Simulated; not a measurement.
# S6Al4, a composed functional: a self-consistent calculation at fixed positions

Program: an electronic-structure code (development build), plane waves with its own PAW datasets. The cell is a known structure type with other elements put in, at an estimated volume. It was generated, and needn't be a real material.

## Input

Lengths are in Å, energies in eV and positions fractional. Keys for the starting density, mixing and convergence are left out.

```yaml
crystal:
  lattice:
    - [0.0, 6.509442, 0.0]
    - [5.64861, -3.254721, 0.0]
    - [3.657107, 0.0, -6.062467]
  atoms:
    - { symbol: S, position: [0.75, 0.3334, 0.0] }
    - { symbol: S, position: [0.5834, 0.3334, 0.5] }
    - { symbol: S, position: [0.0833, 0.0, 0.0] }
    - { symbol: S, position: [0.9167, 0.0, 0.5] }
    - { symbol: S, position: [0.4166, 0.6666, 0.0] }
    - { symbol: S, position: [0.25, 0.6666, 0.5] }
    - { symbol: Al, position: [0.4583, 0.0832, 0.875] }
    - { symbol: Al, position: [0.6249, 0.0832, 0.375] }
    - { symbol: Al, position: [0.125, 0.4166, 0.875] }
    - { symbol: Al, position: [0.2916, 0.4166, 0.375] }
kpoints:
  mp_grid: { grid: [2, 2, 2], shift: [0, 0, 0] }
magnetization:
  spin_polarized: false
scf:
  occupations: { method: cold, width: 0.0251 }
hamiltonian:
  pseudopotentials: { kind: paw }
  xc:
    exchange: pbe
    correlation: pbe
    exx: { coeff: 0.195, omega: 0.168 }
basis:
  ecutwfc: 420
```

## Result

The hybrid ran on the mesh above. Its free energy and density were then corrected to a 4×4×3 mesh, by adding the change that a PBE run showed between the two meshes.

- Free energy: -7576.8316 eV per cell, -757.6832 eV per atom (its zero depends on the PAW datasets)
- Valence electrons: 48
- k-points at the start of the run: 6
- Spin: not polarised

Electrons near each atom are the smooth valence density's integral over a sphere (radii in Å: S 1.32, Al 1.40). The spheres may overlap, only waves up to 11 Å⁻¹ are summed, and the values aren't ionic charges.

| Atom | Electrons |
|---|---|
| S 1 | 5.50 |
| S 2 | 5.50 |
| S 3 | 5.36 |
| S 4 | 5.36 |
| S 5 | 5.50 |
| S 6 | 5.50 |
| Al 7 | 2.35 |
| Al 8 | 2.35 |
| Al 9 | 2.34 |
| Al 10 | 2.34 |

Long-wave Fourier components of the smooth valence density, as the integral over the cell of the density times exp(-iG·r), in electrons:

| h k l | d, Å | Re | Im |
|---|---|---|---|
| 1 0 0 | 5.401 | -1.69 | -2.02 |
| 1 -1 0 | 5.401 | -1.69 | 2.02 |
| 0 1 0 | 4.837 | 0.32 | -2.88 |
| 1 0 1 | 4.774 | 1.37 | -0.22 |
| 1 -1 -1 | 4.774 | -1.37 | -0.22 |
| 1 0 -1 | 3.555 | -0.05 | -0.74 |
| 1 -1 1 | 3.555 | 0.05 | -0.74 |
| 0 1 2 | 3.511 | 1.44 | -0.01 |
| 1 1 1 | 3.259 | -0.02 | -10.4 |
| 1 -2 -1 | 3.259 | 0.02 | -10.4 |
| 2 -1 0 | 3.255 | 10.4 | 0.00 |
| 1 0 2 | 3.045 | 0.33 | -0.46 |
| 1 -1 -2 | 3.045 | 0.33 | 0.46 |
| 0 0 2 | 3.031 | 16.4 | 1.91 |

This state isn't known to be the ground state.
